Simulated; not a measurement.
# Co, PBE: a self-consistent calculation at fixed positions

Program: an electronic-structure code (development build), plane waves with its own PAW datasets. The system is an isolated atom, molecule or cluster in a periodic box.

## Input

Lengths are in Å, energies in eV and positions fractional. Keys for the starting density, mixing and convergence are left out.

```yaml
crystal:
  lattice:
    - [7.57805, 0.0, 0.0]
    - [0.0, 7.945926, 0.0]
    - [0.0, 0.0, 7.742868]
  atoms:
    - { symbol: Co, position: [0.5, 0.5, 0.5], spin: 3.0 }
kpoints:
  mp_grid: { grid: [1, 1, 1], shift: [0.0, 0.0, 0.0] }
magnetization:
  spin_polarized: true
scf:
  occupations: { method: fermi_dirac, width: 0.0142 }
hamiltonian:
  pseudopotentials: { kind: paw }
  xc: pbe
basis:
  ecutwfc: 420
```

## Result

- Free energy: -5121.1878 eV per cell, -5121.1878 eV per atom (its zero depends on the PAW datasets)
- Energy extrapolated to zero smearing: -5121.1878 eV per cell
- Valence electrons: 17
- k-points at the start of the run: 1 (the crystal's symmetry wasn't imposed)
- Spin: collinear
- Total spin moment of the cell: about 3.0 μB

Electrons near each atom are the smooth valence density's integral over a sphere (radii in Å: Co 1.39). The spheres may overlap, only waves up to 11 Å⁻¹ are summed, and the values aren't ionic charges. The spin moments are the program's own, from other spheres that don't overlap.

| Atom | Electrons | Spin moment, μB |
|---|---|---|
| Co 1 | 15.71 | 2.99 |

Long-wave Fourier components of the smooth valence density, as its integral over the cell times exp(-iG·r), in electrons:

| h k l | d, Å | Re | Im |
|---|---|---|---|
| 0 1 0 | 7.946 | -16.1 | 0.00 |
| 0 0 1 | 7.743 | -16.0 | 0.00 |
| 1 0 0 | 7.578 | -16.0 | 0.00 |
| 0 1 1 | 5.545 | 15.3 | 0.00 |
| 0 1 -1 | 5.545 | 15.2 | 0.00 |
| 1 1 0 | 5.484 | 15.2 | 0.00 |
| 1 -1 0 | 5.484 | 15.3 | 0.00 |
| 1 0 1 | 5.416 | 15.1 | 0.00 |
| 1 0 -1 | 5.416 | 15.2 | 0.00 |
| 1 1 1 | 4.475 | -14.5 | 0.00 |
| 1 1 -1 | 4.475 | -14.4 | 0.00 |
| 1 -1 1 | 4.475 | -14.5 | 0.00 |
| 1 -1 -1 | 4.475 | -14.7 | 0.00 |
| 0 2 0 | 3.973 | 14.1 | 0.00 |

This state isn't known to be the ground state.
